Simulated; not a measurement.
# Ho2H4, PBE: a self-consistent calculation at fixed positions

Program: an electronic-structure code (development build), plane waves with its own PAW datasets. The cell is a slab in vacuum. It was generated, and needn't be a real material.

## Input

Lengths are in Å, energies in eV and positions fractional. Keys for the starting density, mixing and convergence are left out.

```yaml
crystal:
  lattice:
    - [3.605155, 0.0, 0.0]
    - [1.837412, 3.085146, 0.0]
    - [0.0, 0.0, 15.944731]
  atoms:
    - { symbol: Ho, position: [0.190021, 0.101568, 0.084527] }
    - { symbol: Ho, position: [0.492302, 0.528565, 0.276915] }
    - { symbol: H, position: [0.523079, 0.390853, 0.150406] }
    - { symbol: H, position: [0.771195, 0.893435, 0.339776] }
    - { symbol: H, position: [0.896856, 0.771763, 0.054128] }
    - { symbol: H, position: [0.21016, 0.177547, 0.227815] }
kpoints:
  mp_grid: { grid: [6, 6, 1], shift: [0.5, 0.5, 0.0] }
magnetization:
  spin_polarized: false
scf:
  occupations: { method: fermi_dirac }
  lower_state_search: "off"
hamiltonian:
  pseudopotentials: { kind: paw }
  xc: pbe
basis:
  ecutwfc: 420
```

## Result

- Free energy: -22699.7179 eV per cell, -3783.2863 eV per atom (its zero depends on the PAW datasets)
- Energy extrapolated to zero smearing: -22699.0383 eV per cell
- Valence electrons: 46
- k-points at the start of the run: 18
- Spin: not polarised

Electrons near each atom are the smooth valence density's integral over a sphere (radii in Å: Ho 1.40, H 0.66). The spheres may overlap, only waves up to 11 Å⁻¹ are summed, and the values aren't ionic charges.

| Atom | Electrons |
|---|---|
| Ho 1 | 19.02 |
| Ho 2 | 19.00 |
| H 3 | 0.70 |
| H 4 | 0.67 |
| H 5 | 0.72 |
| H 6 | 0.70 |

Long-wave Fourier components of the smooth valence density, as the integral over the cell of the density times exp(-iG·r), in electrons:

| h k l | d, Å | Re | Im |
|---|---|---|---|
| 0 0 1 | 15.945 | 15.4 | -33.7 |
| 0 0 2 | 7.972 | -9.80 | -11.5 |
| 0 0 3 | 5.315 | 8.26 | -2.62 |
| 0 0 4 | 3.986 | 3.69 | -24.2 |
| 0 0 5 | 3.189 | -23.1 | -16.0 |
| 1 1 0 | 3.128 | 9.44 | -13.9 |
| 1 0 0 | 3.097 | -8.54 | -12.9 |
| 0 1 0 | 3.085 | -1.98 | -5.60 |
| 1 1 1 | 3.070 | -13.1 | -21.8 |
| 1 1 -1 | 3.070 | 2.68 | 0.44 |
| 1 0 1 | 3.041 | -0.14 | 0.20 |
| 1 0 -1 | 3.041 | 13.7 | -21.9 |
| 0 1 1 | 3.029 | 9.03 | -0.04 |
| 0 1 -1 | 3.029 | 13.3 | -14.5 |

This state isn't known to be the ground state. Spin polarisation was switched off, and a magnetic state may lie much lower.
